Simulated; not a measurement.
# Bi, r2SCAN: a self-consistent calculation at fixed positions

Program: an electronic-structure code (development build), plane waves with its own PAW datasets. The system is an isolated atom, molecule or cluster in a periodic box.

## Input

Lengths are in Å, energies in eV and positions fractional. Keys for the starting density, mixing and convergence are left out.

```yaml
crystal:
  lattice:
    - [9.096901, 0.0, 0.0]
    - [0.0, 9.154456, 0.0]
    - [0.0, 0.0, 8.705116]
  atoms:
    - { symbol: Bi, position: [0.5, 0.5, 0.5], spin: 3.0 }
kpoints:
  mp_grid: { grid: [1, 1, 1], shift: [0.0, 0.0, 0.0] }
magnetization:
  spin_polarized: true
scf:
  occupations: { method: fermi_dirac, width: 0.0125 }
hamiltonian:
  pseudopotentials: { kind: paw }
  xc: r2scan
basis:
  ecutwfc: 500
```

## Result

- Free energy: -12408.7639 eV per cell, -12408.7639 eV per atom (its zero depends on the PAW datasets)
- Energy extrapolated to zero smearing: -12408.7639 eV per cell
- Valence electrons: 15
- k-points at the start of the run: 1
- Spin: collinear
- Total spin moment of the cell: about 3.0 μB

Electrons near each atom are the smooth valence density's integral over a sphere (radii in Å: Bi 1.40). The spheres may overlap, only waves up to 11 Å⁻¹ are summed, and the values aren't ionic charges. The spin moments are the program's own, from other spheres that don't overlap.

| Atom | Electrons | Spin moment, μB |
|---|---|---|
| Bi 1 | 12.68 | 2.99 |

Long-wave Fourier components of the smooth valence density, as its integral over the cell times exp(-iG·r), in electrons:

| h k l | d, Å | Re | Im |
|---|---|---|---|
| 0 1 0 | 9.155 | -13.8 | 0.00 |
| 1 0 0 | 9.097 | -13.8 | 0.00 |
| 0 0 1 | 8.705 | -13.7 | 0.00 |
| 1 1 0 | 6.453 | 12.7 | 0.00 |
| 1 -1 0 | 6.453 | 12.7 | 0.00 |
| 0 1 1 | 6.308 | 12.6 | 0.00 |
| 0 1 -1 | 6.308 | 12.6 | 0.00 |
| 1 0 1 | 6.289 | 12.6 | 0.00 |
| 1 0 -1 | 6.289 | 12.6 | 0.00 |
| 1 1 1 | 5.184 | -11.7 | 0.00 |
| 1 1 -1 | 5.184 | -11.7 | 0.00 |
| 1 -1 1 | 5.184 | -11.7 | 0.00 |
| 1 -1 -1 | 5.184 | -11.7 | 0.00 |
| 0 2 0 | 4.577 | 11.0 | 0.00 |

This state isn't known to be the ground state.
